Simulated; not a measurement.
# Re2Ga2Si2, HSE06: a self-consistent calculation at fixed positions

Program: an electronic-structure code (development build), plane waves with its own PAW datasets. The cell is strained, with displaced atoms. It was generated, and needn't be a real material.

## Input

Lengths are in Å, energies in eV and positions fractional. Keys for the starting density, mixing and convergence are left out.

```yaml
crystal:
  lattice:
    - [3.184623, -0.007354, -0.00395]
    - [-0.007354, 3.159707, 0.001221]
    - [-0.00996, 0.003079, 8.003404]
  atoms:
    - { symbol: Re, position: [0.770928, 0.717849, 0.736048], spin: 2.0 }
    - { symbol: Re, position: [0.251533, 0.193976, 0.290191], spin: 2.0 }
    - { symbol: Ga, position: [0.251429, 0.231162, 0.931208] }
    - { symbol: Ga, position: [0.73598, 0.751627, 0.087983] }
    - { symbol: Si, position: [0.73729, 0.731207, 0.41502] }
    - { symbol: Si, position: [0.346849, 0.312277, 0.568472] }
kpoints:
  mp_grid: { grid: [3, 3, 1], shift: [0, 0, 0] }
magnetization:
  spin_polarized: true
scf:
  occupations: { method: cold, width: 0.014 }
hamiltonian:
  pseudopotentials: { kind: paw }
  xc: hse06
basis:
  ecutwfc: 420
```

## Result

The hybrid ran on the mesh above. Its free energy and density were then corrected to a 6×6×3 mesh, by adding the change that a PBE run showed between the two meshes.

- Free energy: -30578.4632 eV per cell, -5096.4105 eV per atom (its zero depends on the PAW datasets)
- Valence electrons: 64
- k-points at the start of the run: 5
- Spin: collinear, with every site's spin moment under 0.01 μB

Electrons near each atom are the smooth valence density's integral over a sphere (radii in Å: Re 1.40, Ga 1.40, Si 1.40). The spheres may overlap, only waves up to 11 Å⁻¹ are summed, and the values aren't ionic charges.

| Atom | Electrons |
|---|---|
| Re 1 | 13.88 |
| Re 2 | 14.18 |
| Ga 3 | 12.47 |
| Ga 4 | 12.49 |
| Si 5 | 4.42 |
| Si 6 | 4.33 |

Long-wave Fourier components of the smooth valence density, as its integral over the cell times exp(-iG·r), in electrons:

| h k l | d, Å | Re | Im |
|---|---|---|---|
| 0 0 1 | 8.003 | 10.9 | -1.16 |
| 0 0 2 | 4.002 | -6.01 | 2.15 |
| 1 0 0 | 3.185 | -0.74 | 0.08 |
| 0 1 0 | 3.160 | 1.82 | 0.48 |
| 1 0 -1 | 2.962 | 6.43 | -0.64 |
| 1 0 1 | 2.956 | -6.77 | 1.97 |
| 0 1 1 | 2.940 | -4.91 | -3.38 |
| 0 1 -1 | 2.938 | 6.82 | 4.84 |
| 0 0 3 | 2.668 | 8.26 | -2.10 |
| 1 0 -2 | 2.495 | -18.4 | -2.92 |
| 1 0 2 | 2.489 | 15.6 | -1.71 |
| 0 1 2 | 2.481 | 16.5 | -0.46 |
| 0 1 -2 | 2.479 | -16.8 | -4.67 |
| 1 -1 0 | 2.248 | 26.1 | -4.09 |

This state isn't known to be the ground state.
